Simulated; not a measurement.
# Bi2Cs2Ag2, r2SCAN: a self-consistent calculation at fixed positions

Program: an electronic-structure code (development build), plane waves with its own PAW datasets. The cell is a known structure type with other elements put in, at an estimated volume. It was generated, and needn't be a real material.

## Input

Lengths are in Å, energies in eV and positions fractional. Keys for the starting density, mixing and convergence are left out.

```yaml
crystal:
  lattice:
    - [2.590351, 4.486615, 0.0]
    - [-2.590351, 4.486615, 0.0]
    - [0.0, 0.0, 9.566463]
  atoms:
    - { symbol: Bi, position: [0.3333, 0.3334, 0.75] }
    - { symbol: Bi, position: [0.6666, 0.6667, 0.25] }
    - { symbol: Cs, position: [0.3333, 0.3334, 0.25] }
    - { symbol: Cs, position: [0.6666, 0.6667, 0.75] }
    - { symbol: Ag, position: [0.0, 0.0, 0.0] }
    - { symbol: Ag, position: [0.0, 0.0, 0.5] }
kpoints:
  mp_grid: { grid: [4, 4, 2], shift: [0.0, 0.0, 0.5] }
magnetization:
  spin_polarized: false
scf:
  occupations: { method: fermi_dirac }
  lower_state_search: "off"
hamiltonian:
  pseudopotentials: { kind: paw }
  xc: r2scan
basis:
  ecutwfc: 500
```

## Result

- Free energy: -51395.7794 eV per cell, -8565.9632 eV per atom (its zero depends on the PAW datasets)
- Energy extrapolated to zero smearing: -51395.6960 eV per cell
- Valence electrons: 86
- k-points at the start of the run: 7
- Spin: not polarised

Electrons near each atom are the smooth valence density's integral over a sphere (radii in Å: Bi 1.40, Cs 1.40, Ag 1.40). The spheres may overlap, only waves up to 11 Å⁻¹ are summed, and the values aren't ionic charges.

| Atom | Electrons |
|---|---|
| Bi 1 | 12.89 |
| Bi 2 | 12.89 |
| Cs 3 | 6.81 |
| Cs 4 | 6.81 |
| Ag 5 | 17.83 |
| Ag 6 | 17.83 |

Long-wave Fourier components of the smooth valence density, as its integral over the cell times exp(-iG·r), in electrons:

| h k l | d, Å | Re | Im |
|---|---|---|---|
| 0 0 2 | 4.783 | -1.90 | 0.00 |
| 0 1 0 | 4.487 | 15.1 | 0.01 |
| 1 0 0 | 4.487 | 15.1 | -0.01 |
| 1 1 0 | 4.487 | 15.1 | 0.00 |
| 0 1 1 | 4.062 | 9.71 | 0.00 |
| 0 1 -1 | 4.062 | -9.71 | 0.00 |
| 1 0 1 | 4.062 | 9.71 | 0.00 |
| 1 0 -1 | 4.062 | -9.71 | 0.00 |
| 1 1 1 | 4.062 | -9.71 | 0.00 |
| 1 1 -1 | 4.062 | 9.71 | 0.00 |
| 0 1 2 | 3.272 | 38.9 | 0.00 |
| 0 1 -2 | 3.272 | 38.9 | 0.00 |
| 1 0 2 | 3.272 | 38.9 | 0.00 |
| 1 0 -2 | 3.272 | 38.9 | 0.00 |

This state isn't known to be the ground state.
